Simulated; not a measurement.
# Ge2Mg4Os, a composed functional: a self-consistent calculation at fixed positions

Program: an electronic-structure code (development build), plane waves with its own PAW datasets. The cell is a crystal's, with a point defect. It was generated, and needn't be a real material.

## Input

Lengths are in Å, energies in eV and positions fractional. Keys for the starting density, mixing and convergence are left out.

```yaml
crystal:
  lattice:
    - [-3.227464, -0.057406, 3.310397]
    - [3.252095, 0.097883, 3.335028]
    - [0.15529, 6.740521, 0.040477]
  atoms:
    - { symbol: Ge, position: [0.977239, 0.024161, 0.986078] }
    - { symbol: Ge, position: [0.474144, 0.489983, 0.49627] }
    - { symbol: Mg, position: [0.000631, 0.530613, 0.26455] }
    - { symbol: Mg, position: [0.497707, 0.031476, 0.734843] }
    - { symbol: Mg, position: [0.992292, 0.505651, 0.746063] }
    - { symbol: Mg, position: [0.505413, 0.998781, 0.242041] }
    - { symbol: Os, position: [0.934763, 0.962542, 0.517442] }
kpoints:
  mp_grid: { grid: [4, 4, 3], shift: [0.0, 0.0, 0.0] }
magnetization:
  spin_polarized: false
scf:
  occupations: { method: fermi_dirac, width: 0.0638 }
  lower_state_search: "off"
hamiltonian:
  pseudopotentials: { kind: paw }
  xc: { exchange: { rpbe: 0.51, rpw86: 0.49 }, correlation: pbesol }
basis:
  ecutwfc: 420
```

## Result

- Free energy: -27808.7720 eV per cell, -3972.6817 eV per atom (its zero depends on the PAW datasets)
- Energy extrapolated to zero smearing: -27808.7470 eV per cell
- Valence electrons: 84
- k-points at the start of the run: 26
- Spin: not polarised

Electrons near each atom are the smooth valence density's integral over a sphere (radii in Å: Ge 1.40, Mg 1.40, Os 1.40). The spheres may overlap, only waves up to 11 Å⁻¹ are summed, and the values aren't ionic charges.

| Atom | Electrons |
|---|---|
| Ge 1 | 12.90 |
| Ge 2 | 12.91 |
| Mg 3 | 8.97 |
| Mg 4 | 9.10 |
| Mg 5 | 9.03 |
| Mg 6 | 8.92 |
| Os 7 | 14.76 |

Long-wave Fourier components of the smooth valence density, as its integral over the cell times exp(-iG·r), in electrons:

| h k l | d, Å | Re | Im |
|---|---|---|---|
| 0 0 1 | 6.734 | -15.7 | 2.40 |
| 0 1 0 | 4.654 | 12.2 | 0.75 |
| 1 0 0 | 4.621 | 11.6 | 5.36 |
| 0 1 1 | 3.906 | 14.2 | -1.57 |
| 1 0 -1 | 3.856 | 11.6 | -3.54 |
| 1 0 1 | 3.766 | 10.1 | 1.26 |
| 0 1 -1 | 3.755 | 8.76 | -5.61 |
| 0 0 2 | 3.367 | 0.99 | -1.13 |
| 1 1 0 | 3.322 | -1.06 | 11.4 |
| 1 -1 0 | 3.237 | 0.52 | 2.46 |
| 1 1 1 | 2.994 | -5.95 | -6.68 |
| 1 -1 -1 | 2.973 | -8.78 | -1.01 |
| 1 1 -1 | 2.966 | -5.55 | -9.32 |
| 1 -1 1 | 2.865 | -7.08 | 2.10 |

This state isn't known to be the ground state.
